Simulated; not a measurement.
# Zr4Si4O16, a composed functional: a self-consistent calculation at fixed positions

Program: an electronic-structure code (development build), plane waves with its own PAW datasets. The cell is disordered. It was generated, and needn't be a real material.

## Input

Lengths are in Å, energies in eV and positions fractional. Keys for the starting density, mixing and convergence are left out.

```yaml
crystal:
  lattice:
    - [6.515053, -0.259001, -0.297968]
    - [-0.103487, 6.649183, -0.574971]
    - [0.009297, 0.108591, 6.154372]
  atoms:
    - { symbol: Zr, position: [0.043876, 0.018575, 0.783423] }
    - { symbol: Zr, position: [0.804961, 0.306838, 0.510577] }
    - { symbol: Zr, position: [0.819408, 0.74573, 0.383407] }
    - { symbol: Zr, position: [0.259332, 0.489974, 0.662444] }
    - { symbol: Si, position: [0.330187, 0.970156, 0.09537] }
    - { symbol: Si, position: [0.429877, 0.890769, 0.734042] }
    - { symbol: Si, position: [0.227009, 0.814288, 0.407472] }
    - { symbol: Si, position: [0.524263, 0.004127, 0.412362] }
    - { symbol: O, position: [0.990675, 0.439832, 0.058309] }
    - { symbol: O, position: [0.423427, 0.664982, 0.210487] }
    - { symbol: O, position: [0.249412, 0.307298, 0.002561] }
    - { symbol: O, position: [0.65333, 0.038207, 0.945585] }
    - { symbol: O, position: [0.479757, 0.195426, 0.680145] }
    - { symbol: O, position: [0.604837, 0.444203, 0.185021] }
    - { symbol: O, position: [0.838945, 0.226403, 0.116433] }
    - { symbol: O, position: [0.628912, 0.531441, 0.763882] }
    - { symbol: O, position: [0.112024, 0.240604, 0.29194] }
    - { symbol: O, position: [0.733568, 0.602412, 0.015665] }
    - { symbol: O, position: [0.579531, 0.185576, 0.175429] }
    - { symbol: O, position: [0.723987, 0.809682, 0.772637] }
    - { symbol: O, position: [0.678321, 0.304716, 0.905262] }
    - { symbol: O, position: [0.087041, 0.69159, 0.105321] }
    - { symbol: O, position: [0.546395, 0.775726, 0.000465] }
    - { symbol: O, position: [0.939383, 0.591323, 0.838922] }
kpoints:
  mp_grid: { grid: [3, 3, 3], shift: [0.5, 0.0, 0.0] }
magnetization:
  spin_polarized: false
scf:
  occupations: { method: fermi_dirac, width: 0.1259 }
  lower_state_search: "off"
hamiltonian:
  pseudopotentials: { kind: paw }
  xc: { exchange: r2scan, correlation: pbesol }
basis:
  ecutwfc: 500
```

## Result

- Free energy: -28431.2778 eV per cell, -1184.6366 eV per atom (its zero depends on the PAW datasets)
- Energy extrapolated to zero smearing: -28430.9531 eV per cell
- Valence electrons: 160
- k-points at the start of the run: 14
- Spin: not polarised

Electrons near each atom are the smooth valence density's integral over a sphere (radii in Å: Zr 1.40, Si 1.40, O 0.95). The spheres may overlap, only waves up to 11 Å⁻¹ are summed, and the values aren't ionic charges.

| Atom | Electrons |
|---|---|
| Zr 1 | 9.82 |
| Zr 2 | 9.83 |
| Zr 3 | 9.84 |
| Zr 4 | 9.68 |
| Si 5 | 3.73 |
| Si 6 | 4.17 |
| Si 7 | 3.93 |
| Si 8 | 4.14 |
| O 9 | 5.36 |
| O 10 | 5.52 |
| O 11 | 5.42 |
| O 12 | 5.57 |
| O 13 | 5.62 |
| O 14 | 5.45 |
| O 15 | 5.50 |
| O 16 | 5.55 |
| O 17 | 5.41 |
| O 18 | 5.51 |
| O 19 | 5.65 |
| O 20 | 5.61 |
| O 21 | 5.43 |
| O 22 | 5.53 |
| O 23 | 5.65 |
| O 24 | 5.49 |

Long-wave Fourier components of the smooth valence density, as the integral over the cell of the density times exp(-iG·r), in electrons:

| h k l | d, Å | Re | Im |
|---|---|---|---|
| 0 1 0 | 6.649 | -14.5 | -5.16 |
| 1 0 0 | 6.511 | -3.40 | 23.2 |
| 0 0 1 | 6.134 | 23.7 | 5.23 |
| 1 -1 0 | 4.784 | -3.66 | -2.50 |
| 0 1 -1 | 4.677 | -3.62 | -2.66 |
| 1 0 -1 | 4.577 | -3.98 | 6.34 |
| 1 1 0 | 4.531 | -3.87 | -3.15 |
| 1 0 1 | 4.360 | -4.13 | 5.63 |
| 0 1 1 | 4.357 | -5.11 | 3.37 |
| 1 -1 1 | 3.801 | -1.18 | 8.58 |
| 1 1 -1 | 3.796 | 2.23 | -1.36 |
| 1 -1 -1 | 3.744 | -6.54 | -8.93 |
| 1 1 1 | 3.509 | -11.2 | -6.34 |
| 0 2 0 | 3.325 | -14.6 | -4.96 |

This state isn't known to be the ground state.
